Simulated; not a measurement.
# Pd3S8P2Mg, revPBE: a self-consistent calculation at fixed positions

Program: an electronic-structure code (development build), plane waves with its own PAW datasets. The cell is a crystal's, with a point defect. It was generated, and needn't be a real material.

## Input

Lengths are in Å, energies in eV and positions fractional. Keys for the starting density, mixing and convergence are left out.

```yaml
crystal:
  lattice:
    - [7.35821, 0.053854, 0.076103]
    - [-3.632466, 6.092942, -0.176468]
    - [0.080589, -0.169251, 7.370408]
  atoms:
    - { symbol: Pd, position: [0.492723, 0.972521, 0.995226] }
    - { symbol: Pd, position: [0.012218, 0.503997, 0.003456] }
    - { symbol: Pd, position: [0.49494, 0.506189, 0.999972] }
    - { symbol: S, position: [0.161114, 0.822783, 0.183379] }
    - { symbol: S, position: [0.170908, 0.331637, 0.195931] }
    - { symbol: S, position: [0.650749, 0.812627, 0.167958] }
    - { symbol: S, position: [0.817414, 0.177804, 0.825639] }
    - { symbol: S, position: [0.347432, 0.19729, 0.827094] }
    - { symbol: S, position: [0.82617, 0.643815, 0.831146] }
    - { symbol: P, position: [0.32253, 0.662266, 0.311063] }
    - { symbol: P, position: [0.660844, 0.333547, 0.703233] }
    - { symbol: S, position: [0.314927, 0.642559, 0.590583] }
    - { symbol: S, position: [0.656982, 0.32749, 0.440953] }
    - { symbol: Mg, position: [0.118119, 0.094436, 0.51123] }
kpoints:
  mp_grid: { grid: [3, 3, 3], shift: [0.5, 0.0, 0.5] }
magnetization:
  spin_polarized: false
scf:
  occupations: { method: methfessel_paxton, width: 0.0681 }
  lower_state_search: "off"
hamiltonian:
  pseudopotentials: { kind: paw }
  xc: revpbe
basis:
  ecutwfc: 420
```

## Result

- Free energy: -31615.7945 eV per cell, -2258.2710 eV per atom (its zero depends on the PAW datasets)
- Energy extrapolated to zero smearing: -31615.7945 eV per cell
- Valence electrons: 122
- k-points at the start of the run: 14
- Spin: not polarised

Electrons near each atom are the smooth valence density's integral over a sphere (radii in Å: Pd 1.40, S 1.32, P 1.39, Mg 1.40). The spheres may overlap, only waves up to 11 Å⁻¹ are summed, and the values aren't ionic charges.

| Atom | Electrons |
|---|---|
| Pd 1 | 17.20 |
| Pd 2 | 17.36 |
| Pd 3 | 17.56 |
| S 4 | 5.35 |
| S 5 | 5.35 |
| S 6 | 5.41 |
| S 7 | 5.40 |
| S 8 | 5.47 |
| S 9 | 5.42 |
| P 10 | 4.90 |
| P 11 | 5.41 |
| S 12 | 5.30 |
| S 13 | 5.47 |
| Mg 14 | 8.52 |

Long-wave Fourier components of the smooth valence density, as its integral over the cell times exp(-iG·r), in electrons:

| h k l | d, Å | Re | Im |
|---|---|---|---|
| 0 0 1 | 7.363 | 42.4 | 1.40 |
| 1 0 0 | 6.348 | -14.8 | -8.72 |
| 1 -1 0 | 6.260 | -11.6 | 2.11 |
| 0 1 0 | 6.114 | -16.1 | -2.19 |
| 1 -1 1 | 4.872 | -7.91 | 4.11 |
| 1 0 -1 | 4.820 | -6.38 | 6.00 |
| 0 1 -1 | 4.814 | -25.2 | 8.98 |
| 1 0 1 | 4.796 | -24.1 | 3.02 |
| 1 -1 -1 | 4.674 | -24.8 | 5.00 |
| 0 1 1 | 4.602 | -6.02 | 8.71 |
| 0 0 2 | 3.682 | 35.4 | -0.52 |
| 2 -1 0 | 3.678 | -3.68 | -7.29 |
| 1 1 0 | 3.590 | -6.42 | -7.39 |
| 1 -2 0 | 3.542 | -1.21 | 5.71 |

This state isn't known to be the ground state.
